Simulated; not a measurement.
# Y2Sb2As2, PBE: a self-consistent calculation at fixed positions

Program: an electronic-structure code (development build), plane waves with its own PAW datasets. The cell is a known structure type with other elements put in, then strained and with its atoms displaced. It was generated, and needn't be a real material.

## Input

Lengths are in Å, energies in eV and positions fractional. Keys for the starting density, mixing and convergence are left out.

```yaml
crystal:
  lattice:
    - [4.246065, 0.008966, 0.012538]
    - [0.008966, 4.240685, 0.000442]
    - [0.025557, 0.000901, 8.681511]
  atoms:
    - { symbol: "Y", position: [0.979921, 0.508528, 0.332635] }
    - { symbol: "Y", position: [0.475079, 0.043982, 0.746356] }
    - { symbol: Sb, position: [0.025112, 0.030278, 0.972413] }
    - { symbol: Sb, position: [0.515884, 0.57374, 0.977902] }
    - { symbol: As, position: [0.945861, 0.562361, 0.636889] }
    - { symbol: As, position: [0.514324, 0.029636, 0.350444] }
kpoints:
  mp_grid: { grid: [4, 4, 2], shift: [0.0, 0.5, 0.0] }
magnetization:
  spin_polarized: false
scf:
  occupations: { method: gaussian, width: 0.1435 }
  lower_state_search: "off"
hamiltonian:
  pseudopotentials: { kind: paw }
  xc: pbe
basis:
  ecutwfc: 420
```

## Result

- Free energy: -30381.4126 eV per cell, -5063.5688 eV per atom (its zero depends on the PAW datasets)
- Energy extrapolated to zero smearing: -30381.3817 eV per cell
- Valence electrons: 82
- k-points at the start of the run: 16
- Spin: not polarised

Electrons near each atom are the smooth valence density's integral over a sphere (radii in Å: Y 1.40, Sb 1.40, As 1.40). The spheres may overlap, only waves up to 11 Å⁻¹ are summed, and the values aren't ionic charges.

| Atom | Electrons |
|---|---|
| Y 1 | 8.84 |
| Y 2 | 9.02 |
| Sb 3 | 13.24 |
| Sb 4 | 13.20 |
| As 5 | 14.02 |
| As 6 | 13.96 |

Long-wave Fourier components of the smooth valence density, as its integral over the cell times exp(-iG·r), in electrons:

| h k l | d, Å | Re | Im |
|---|---|---|---|
| 0 0 1 | 8.681 | 4.63 | 4.93 |
| 0 0 2 | 4.341 | 4.89 | 12.5 |
| 1 0 0 | 4.246 | -0.76 | 4.29 |
| 0 1 0 | 4.241 | 1.50 | 3.67 |
| 1 0 1 | 3.823 | -3.79 | 1.53 |
| 0 1 1 | 3.811 | 1.05 | -3.77 |
| 0 1 -1 | 3.810 | 7.64 | 5.61 |
| 1 0 -1 | 3.805 | -3.47 | -9.82 |
| 1 0 2 | 3.044 | 6.19 | -14.6 |
| 0 1 2 | 3.034 | 1.24 | 18.4 |
| 0 1 -2 | 3.033 | -8.32 | -11.3 |
| 1 0 -2 | 3.026 | 1.84 | 13.1 |
| 1 1 0 | 3.007 | -14.2 | -4.32 |
| 1 -1 0 | 2.994 | -10.1 | -7.33 |

This state isn't known to be the ground state.
